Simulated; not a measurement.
# SH2, a composed functional: a self-consistent calculation at fixed positions

Program: an electronic-structure code (development build), plane waves with its own PAW datasets. The system is an isolated atom, molecule or cluster in a periodic box.

## Input

Lengths are in Å, energies in eV and positions fractional. Keys for the starting density, mixing and convergence are left out.

```yaml
crystal:
  lattice:
    - [10.401311, 0.0, 0.0]
    - [0.0, 11.302745, 0.0]
    - [0.0, 0.0, 10.501241]
  atoms:
    - { symbol: S, position: [0.454592014, 0.447927377, 0.549733884] }
    - { symbol: H, position: [0.545407986, 0.418336704, 0.450266116] }
    - { symbol: H, position: [0.46879348, 0.581663296, 0.534543993] }
kpoints:
  mp_grid: { grid: [1, 1, 1], shift: [0, 0, 0] }
magnetization:
  spin_polarized: false
scf:
  occupations: { method: gaussian, width: 0.0617 }
hamiltonian:
  pseudopotentials: { kind: paw }
  xc: { preset: r2scan0, exx: 0.372 }
basis:
  ecutwfc: 500
```

## Result

- Free energy: -937.1672 eV per cell, -312.3891 eV per atom (its zero depends on the PAW datasets)
- Valence electrons: 8
- k-points at the start of the run: 1
- Spin: not polarised

Electrons near each atom are the smooth valence density's integral over a sphere (radii in Å: S 1.32, H 0.66). The spheres may overlap, only waves up to 11 Å⁻¹ are summed, and the values aren't ionic charges.

| Atom | Electrons |
|---|---|
| S 1 | 5.36 |
| H 2 | 0.66 |
| H 3 | 0.60 |

Long-wave Fourier components of the smooth valence density, as its integral over the cell times exp(-iG·r), in electrons:

| h k l | d, Å | Re | Im |
|---|---|---|---|
| 0 1 0 | 11.303 | -7.07 | -1.88 |
| 0 0 1 | 10.501 | -7.14 | 1.69 |
| 1 0 0 | 10.401 | -7.18 | -1.54 |
| 0 1 1 | 7.693 | 6.66 | 0.14 |
| 0 1 -1 | 7.693 | 5.97 | 3.16 |
| 1 1 0 | 7.654 | 6.04 | 3.04 |
| 1 -1 0 | 7.654 | 6.66 | -0.28 |
| 1 0 1 | 7.390 | 6.90 | -0.14 |
| 1 0 -1 | 7.390 | 5.93 | 2.90 |
| 1 1 1 | 6.185 | -6.13 | -1.47 |
| 1 1 -1 | 6.185 | -4.68 | -3.91 |
| 1 -1 1 | 6.185 | -6.07 | 1.72 |
| 1 -1 -1 | 6.185 | -5.81 | -1.28 |
| 0 2 0 | 5.651 | 4.77 | 2.98 |

This state isn't known to be the ground state.
